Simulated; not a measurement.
# K2OsBr6, PBE: a self-consistent calculation at fixed positions

Program: an electronic-structure code (development build), plane waves with its own PAW datasets. The cell is strained, with displaced atoms. It was generated, and needn't be a real material.

## Input

Lengths are in Å, energies in eV and positions fractional. Keys for the starting density, mixing and convergence are left out.

```yaml
crystal:
  lattice:
    - [-0.09873, 5.354445, 5.62162]
    - [5.009011, 0.220233, 5.302656]
    - [5.320009, 5.34648, -0.090764]
  atoms:
    - { symbol: K, position: [0.251076, 0.25113, 0.247924] }
    - { symbol: K, position: [0.742901, 0.746144, 0.757569] }
    - { symbol: Os, position: [0.994361, 0.002316, 0.006348] }
    - { symbol: Br, position: [0.7568, 0.249038, 0.240717] }
    - { symbol: Br, position: [0.237456, 0.761966, 0.240305] }
    - { symbol: Br, position: [0.243571, 0.751888, 0.761179] }
    - { symbol: Br, position: [0.756327, 0.24716, 0.751464] }
    - { symbol: Br, position: [0.238396, 0.245162, 0.757091] }
    - { symbol: Br, position: [0.759595, 0.759221, 0.242486] }
kpoints:
  mp_grid: { grid: [3, 3, 3], shift: [0.5, 0.5, 0.5] }
magnetization:
  spin_polarized: false
scf:
  occupations: { method: cold, width: 0.0587 }
  lower_state_search: "off"
hamiltonian:
  pseudopotentials: { kind: paw }
  xc: pbe
basis:
  ecutwfc: 420
```

## Result

- Free energy: -31166.5739 eV per cell, -3462.9527 eV per atom (its zero depends on the PAW datasets)
- Energy extrapolated to zero smearing: -31166.5723 eV per cell
- Valence electrons: 76
- k-points at the start of the run: 14
- Spin: not polarised

Electrons near each atom are the smooth valence density's integral over a sphere (radii in Å: K 1.40, Os 1.40, Br 1.40). The spheres may overlap, only waves up to 11 Å⁻¹ are summed, and the values aren't ionic charges.

| Atom | Electrons |
|---|---|
| K 1 | 7.77 |
| K 2 | 7.77 |
| Os 3 | 14.50 |
| Br 4 | 6.07 |
| Br 5 | 6.08 |
| Br 6 | 6.05 |
| Br 7 | 6.04 |
| Br 8 | 6.02 |
| Br 9 | 6.03 |

Long-wave Fourier components of the smooth valence density, as its integral over the cell times exp(-iG·r), in electrons:

| h k l | d, Å | Re | Im |
|---|---|---|---|
| 0 0 1 | 6.287 | 15.9 | -0.50 |
| 1 0 0 | 6.285 | 15.3 | 0.48 |
| 1 1 1 | 6.148 | 15.5 | -0.23 |
| 0 1 0 | 5.812 | 14.3 | -0.23 |
| 1 1 0 | 5.491 | 9.64 | -0.18 |
| 1 0 1 | 5.233 | 9.42 | -0.55 |
| 0 1 1 | 5.199 | 9.33 | -0.65 |
| 1 0 -1 | 3.931 | 14.9 | 1.16 |
| 2 1 1 | 3.876 | 14.9 | 0.15 |
| 1 1 2 | 3.770 | 14.7 | -0.98 |
| 0 1 -1 | 3.706 | 14.6 | 1.16 |
| 1 2 1 | 3.637 | 14.4 | 0.03 |
| 1 -1 0 | 3.611 | 14.4 | 0.42 |
| 2 1 0 | 3.383 | 10.5 | 0.60 |

This state isn't known to be the ground state.
